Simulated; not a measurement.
# Cu3P, PBE0: a self-consistent calculation at fixed positions

Program: an electronic-structure code (development build), plane waves with its own PAW datasets. The cell is a known structure type with other elements put in, then strained and with its atoms displaced. It was generated, and needn't be a real material.

## Input

Lengths are in Å, energies in eV and positions fractional. Keys for the starting density, mixing and convergence are left out.

```yaml
crystal:
  lattice:
    - [3.761917, -0.051513, -0.000987]
    - [-0.051513, 3.897884, 0.016759]
    - [-0.000987, 0.016759, 3.867258]
  atoms:
    - { symbol: Cu, position: [0.985151, 0.515138, 0.489178], spin: 1.0 }
    - { symbol: Cu, position: [0.526796, 0.984769, 0.509899], spin: 1.0 }
    - { symbol: Cu, position: [0.501193, 0.495343, 0.000485], spin: 1.0 }
    - { symbol: P, position: [0.013594, 0.994116, 0.99328] }
kpoints:
  mp_grid: { grid: [3, 3, 3], shift: [0, 0, 0] }
magnetization:
  spin_polarized: true
scf:
  occupations: { method: fermi_dirac }
hamiltonian:
  pseudopotentials: { kind: paw }
  xc: pbe0
basis:
  ecutwfc: 420
```

## Result

The hybrid ran on the mesh above. Its free energy and density were then corrected to a 5×5×5 mesh, by adding the change that a PBE run showed between the two meshes.

- Free energy: -20628.5903 eV per cell, -5157.1476 eV per atom (its zero depends on the PAW datasets)
- Valence electrons: 62
- k-points at the start of the run: 14
- Spin: collinear
- Total spin moment of the cell: about 0.1 μB

Electrons near each atom are the smooth valence density's integral over a sphere (radii in Å: Cu 1.40, P 1.39). The spheres may overlap, only waves up to 11 Å⁻¹ are summed, and the values aren't ionic charges. The spin moments are the program's own, from other spheres that don't overlap.

| Atom | Electrons | Spin moment, μB |
|---|---|---|
| Cu 1 | 18.53 | 0.01 |
| Cu 2 | 18.49 | 0.01 |
| Cu 3 | 18.49 | 0.02 |
| P 4 | 4.36 | 0.01 |

Long-wave Fourier components of the smooth valence density, as its integral over the cell times exp(-iG·r), in electrons:

| h k l | d, Å | Re | Im |
|---|---|---|---|
| 0 1 0 | 3.897 | -13.4 | 2.71 |
| 0 0 1 | 3.867 | -13.3 | -0.03 |
| 1 0 0 | 3.761 | -13.2 | 4.07 |
| 0 1 1 | 2.757 | -12.6 | -1.11 |
| 1 -1 0 | 2.743 | -11.9 | 0.35 |
| 0 1 -1 | 2.733 | -12.6 | -4.95 |
| 1 0 -1 | 2.697 | -12.6 | -1.94 |
| 1 0 1 | 2.696 | -12.7 | -5.34 |
| 1 1 0 | 2.670 | -12.5 | 1.27 |
| 1 -1 -1 | 2.244 | 37.5 | -1.51 |
| 1 -1 1 | 2.231 | 36.6 | -1.37 |
| 1 1 1 | 2.203 | 37.2 | -0.62 |
| 1 1 -1 | 2.192 | 37.2 | -0.73 |
| 0 2 0 | 1.948 | 33.4 | 0.68 |

This state isn't known to be the ground state.
